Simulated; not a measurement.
# La4Ti4O12, PBE +U: a self-consistent calculation at fixed positions

Program: an electronic-structure code (development build), plane waves with its own PAW datasets. The cell is a known structure type with other elements put in, at an estimated volume. It was generated, and needn't be a real material.

## Input

Lengths are in Å, energies in eV and positions fractional. Keys for the starting density, mixing and convergence are left out.

```yaml
crystal:
  lattice:
    - [0.0, 3.12792252, 8.84493135]
    - [-2.70885993, -1.5639713, 8.84493135]
    - [2.70885993, -1.5639713, 8.84493135]
  atoms:
    - { symbol: La, position: [0.125, 0.125, 0.125] }
    - { symbol: La, position: [0.625, 0.625, 0.625] }
    - { symbol: La, position: [0.375, 0.375, 0.375] }
    - { symbol: La, position: [0.875, 0.875, 0.875] }
    - { symbol: Ti, position: [0.0, 0.0, 0.0], spin: 1.0 }
    - { symbol: Ti, position: [0.5, 0.5, 0.5], spin: -1.0 }
    - { symbol: Ti, position: [0.25, 0.25, 0.25], spin: 1.0 }
    - { symbol: Ti, position: [0.75, 0.75, 0.75], spin: -1.0 }
    - { symbol: O, position: [0.125, 0.6134, 0.6366] }
    - { symbol: O, position: [0.625, 0.1134, 0.1366] }
    - { symbol: O, position: [0.1366, 0.625, 0.1134] }
    - { symbol: O, position: [0.6366, 0.125, 0.6134] }
    - { symbol: O, position: [0.1134, 0.1366, 0.625] }
    - { symbol: O, position: [0.6134, 0.6366, 0.125] }
    - { symbol: O, position: [0.375, 0.8866, 0.8634] }
    - { symbol: O, position: [0.875, 0.3866, 0.3634] }
    - { symbol: O, position: [0.3634, 0.875, 0.3866] }
    - { symbol: O, position: [0.8634, 0.375, 0.8866] }
    - { symbol: O, position: [0.3866, 0.3634, 0.875] }
    - { symbol: O, position: [0.8866, 0.8634, 0.375] }
kpoints:
  mp_grid: { grid: [4, 4, 4], shift: [0.5, 0.5, 0.5] }
magnetization:
  spin_polarized: true
scf:
  occupations: { method: methfessel_paxton, width: 0.1246 }
hamiltonian:
  pseudopotentials: { kind: paw }
  xc: pbe
  hubbard:
    projectors: all-electron-ortho-atomic
    sites: [{ species: Ti, l: d, u: 5.66, j: 0.64 }]
basis:
  ecutwfc: 420
```

## Result

- Free energy: -41823.8079 eV per cell, -2091.1904 eV per atom (its zero depends on the PAW datasets)
- Energy extrapolated to zero smearing: -41823.8079 eV per cell
- Valence electrons: 164
- k-points at the start of the run: 32 (the crystal's symmetry wasn't imposed)
- Spin: collinear
- Total spin moment of the cell: about 0.0 μB

Electrons near each atom are the smooth valence density's integral over a sphere (radii in Å: La 1.40, Ti 1.40, O 0.95). The spheres may overlap, only waves up to 11 Å⁻¹ are summed, and the values aren't ionic charges. The spin moments are the program's own, from other spheres that don't overlap.

| Atom | Electrons | Spin moment, μB |
|---|---|---|
| La 1 | 8.18 | -0.02 |
| La 2 | 8.18 | 0.02 |
| La 3 | 8.18 | 0.00 |
| La 4 | 8.18 | 0.00 |
| Ti 5 | 12.61 | 0.59 |
| Ti 6 | 12.61 | -0.59 |
| Ti 7 | 12.61 | 0.59 |
| Ti 8 | 12.61 | -0.59 |
| O 9 | 5.83 | 0.00 |
| O 10 | 5.83 | 0.00 |
| O 11 | 5.83 | 0.00 |
| O 12 | 5.83 | 0.00 |
| O 13 | 5.83 | 0.00 |
| O 14 | 5.83 | 0.00 |
| O 15 | 5.83 | 0.00 |
| O 16 | 5.83 | 0.00 |
| O 17 | 5.83 | -0.01 |
| O 18 | 5.83 | 0.01 |
| O 19 | 5.83 | 0.01 |
| O 20 | 5.83 | -0.01 |

Long-wave Fourier components of the smooth valence density, as the integral over the cell of the density times exp(-iG·r), in electrons:

| h k l | d, Å | Re | Im |
|---|---|---|---|
| 1 0 1 | 4.423 | -0.05 | 0.00 |
| 1 1 0 | 4.423 | 0.05 | 0.00 |
| 2 1 1 | 3.831 | 31.9 | 0.00 |
| 1 1 2 | 3.831 | 32.0 | 0.00 |
| 1 2 1 | 3.831 | 32.0 | 0.00 |
| 1 0 -1 | 2.709 | 23.2 | 0.00 |
| 1 -1 0 | 2.709 | 23.2 | 0.00 |
| 0 1 -1 | 2.709 | 23.0 | 0.00 |
| 2 3 3 | 2.708 | 23.4 | 0.00 |
| 3 2 3 | 2.708 | 23.1 | 0.00 |
| 3 3 2 | 2.708 | 23.1 | 0.00 |
| 0 0 2 | 2.310 | 0.29 | 0.00 |
| 0 2 0 | 2.310 | -0.29 | 0.00 |
| 1 3 2 | 2.310 | 4.05 | 0.00 |

This state isn't known to be the ground state.
